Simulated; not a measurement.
# IrCd2Na3O6, PBE: a self-consistent calculation at fixed positions

Program: an electronic-structure code (development build), plane waves with its own PAW datasets. The cell matches entry 2002775 of the Crystallography Open Database, at 1.014 times its volume per atom.

## Input

Lengths are in Å, energies in eV and positions fractional. Keys for the starting density, mixing and convergence are left out.

```yaml
crystal:
  lattice:
    - [2.844204, 4.913447, 0.0]
    - [2.844204, -4.913447, 0.0]
    - [1.949799, 0.0, -5.371604]
  atoms:
    - { symbol: Ir, position: [0.0, 0.0, 0.0] }
    - { symbol: Cd, position: [0.66744, 0.33256, 0.0] }
    - { symbol: Cd, position: [0.33256, 0.66744, 0.0] }
    - { symbol: Na, position: [0.5, 0.5, 0.5] }
    - { symbol: Na, position: [0.8322, 0.1678, 0.5] }
    - { symbol: Na, position: [0.1678, 0.8322, 0.5] }
    - { symbol: O, position: [0.6362, 0.9292, 0.2153] }
    - { symbol: O, position: [0.0708, 0.3638, 0.7847] }
    - { symbol: O, position: [0.3638, 0.0708, 0.7847] }
    - { symbol: O, position: [0.9292, 0.6362, 0.2153] }
    - { symbol: O, position: [0.7788, 0.7788, 0.7946] }
    - { symbol: O, position: [0.2212, 0.2212, 0.2054] }
kpoints:
  mp_grid: { grid: [4, 4, 4], shift: [0.0, 0.0, 0.5] }
magnetization:
  spin_polarized: false
scf:
  occupations: { method: fermi_dirac }
  lower_state_search: "off"
hamiltonian:
  pseudopotentials: { kind: paw }
  xc: pbe
basis:
  ecutwfc: 420
```

## Result

- Free energy: -36307.5036 eV per cell, -3025.6253 eV per atom (its zero depends on the PAW datasets)
- Energy extrapolated to zero smearing: -36307.3845 eV per cell
- Valence electrons: 120
- k-points at the start of the run: 20
- Spin: not polarised

Electrons near each atom are the smooth valence density's integral over a sphere (radii in Å: Ir 1.40, Cd 1.40, Na 1.40, O 0.95). The spheres may overlap, only waves up to 11 Å⁻¹ are summed, and the values aren't ionic charges.

| Atom | Electrons |
|---|---|
| Ir 1 | 16.40 |
| Cd 2 | 18.79 |
| Cd 3 | 18.79 |
| Na 4 | 8.44 |
| Na 5 | 8.43 |
| Na 6 | 8.43 |
| O 7 | 5.64 |
| O 8 | 5.64 |
| O 9 | 5.64 |
| O 10 | 5.64 |
| O 11 | 5.65 |
| O 12 | 5.65 |

Long-wave Fourier components of the smooth valence density, as its integral over the cell times exp(-iG·r), in electrons:

| h k l | d, Å | Re | Im |
|---|---|---|---|
| 0 0 1 | 5.372 | 32.7 | 0.00 |
| 1 -1 0 | 4.913 | 1.23 | 0.00 |
| 1 0 0 | 4.697 | 1.23 | 0.00 |
| 0 1 0 | 4.697 | 1.23 | 0.00 |
| 1 -1 1 | 3.626 | -2.21 | 0.00 |
| 1 -1 -1 | 3.626 | -2.21 | 0.00 |
| 1 0 -1 | 3.105 | -4.65 | 0.00 |
| 0 1 -1 | 3.105 | -4.65 | 0.00 |
| 1 1 1 | 2.806 | 13.5 | 0.00 |
| 2 -1 0 | 2.793 | 13.6 | 0.00 |
| 1 -2 0 | 2.793 | 13.6 | 0.00 |
| 0 1 2 | 2.707 | -7.14 | 0.00 |
| 1 0 2 | 2.707 | -7.14 | 0.00 |
| 0 0 2 | 2.686 | 30.5 | 0.00 |

This state isn't known to be the ground state.
